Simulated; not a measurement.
# Ag2Au, a composed functional: a self-consistent calculation at fixed positions

Program: an electronic-structure code (development build), plane waves with its own PAW datasets. The cell is a known structure type with other elements put in, then strained and with its atoms displaced. It was generated, and needn't be a real material.

## Input

Lengths are in Å, energies in eV and positions fractional. Keys for the starting density, mixing and convergence are left out.

```yaml
crystal:
  lattice:
    - [-0.048074, 3.609952, 0.014156]
    - [3.405804, -0.048074, 0.04983]
    - [1.614938, 1.762779, -4.421769]
  atoms:
    - { symbol: Ag, position: [0.355076, 0.360279, 0.343243] }
    - { symbol: Ag, position: [0.648737, 0.692671, 0.727063] }
    - { symbol: Au, position: [0.984684, 0.002871, 0.963381] }
kpoints:
  mp_grid: { grid: [3, 3, 2], shift: [0, 0, 0] }
magnetization:
  spin_polarized: false
scf:
  occupations: { method: fermi_dirac, width: 0.0207 }
hamiltonian:
  pseudopotentials: { kind: paw }
  xc: { exchange: pbe, correlation: pbe, exx: { coeff: 0.101 } }
basis:
  ecutwfc: 420
```

## Result

The hybrid ran on the mesh above. Its free energy and density were then corrected to a 5×6×4 mesh, by adding the change that a PBE run showed between the two meshes.

- Free energy: -28331.8215 eV per cell, -9443.9405 eV per atom (its zero depends on the PAW datasets)
- Valence electrons: 57
- k-points at the start of the run: 10
- Spin: not polarised

Electrons near each atom are the smooth valence density's integral over a sphere (radii in Å: Ag 1.40, Au 1.40). The spheres may overlap, only waves up to 11 Å⁻¹ are summed, and the values aren't ionic charges.

| Atom | Electrons |
|---|---|
| Ag 1 | 18.03 |
| Ag 2 | 18.26 |
| Au 3 | 17.95 |

Long-wave Fourier components of the smooth valence density, as its integral over the cell times exp(-iG·r), in electrons:

| h k l | d, Å | Re | Im |
|---|---|---|---|
| 0 0 1 | 4.452 | 3.84 | 5.88 |
| 1 0 0 | 3.355 | -3.66 | 1.43 |
| 1 0 1 | 3.335 | -1.86 | 7.43 |
| 0 1 0 | 3.211 | -0.72 | 1.98 |
| 0 1 1 | 3.149 | -3.26 | 8.81 |
| 1 -1 0 | 2.511 | 31.0 | 4.43 |
| 1 1 1 | 2.443 | 28.5 | -5.36 |
| 1 0 -1 | 2.302 | 27.4 | 2.79 |
| 1 0 2 | 2.283 | 24.7 | -3.91 |
| 0 1 -1 | 2.270 | 27.6 | -1.06 |
| 0 0 2 | 2.226 | -5.46 | 9.87 |
| 0 1 2 | 2.205 | 22.2 | -6.76 |
| 1 -1 1 | 2.202 | -1.10 | 3.37 |
| 1 -1 -1 | 2.173 | 3.83 | -2.58 |

This state isn't known to be the ground state.
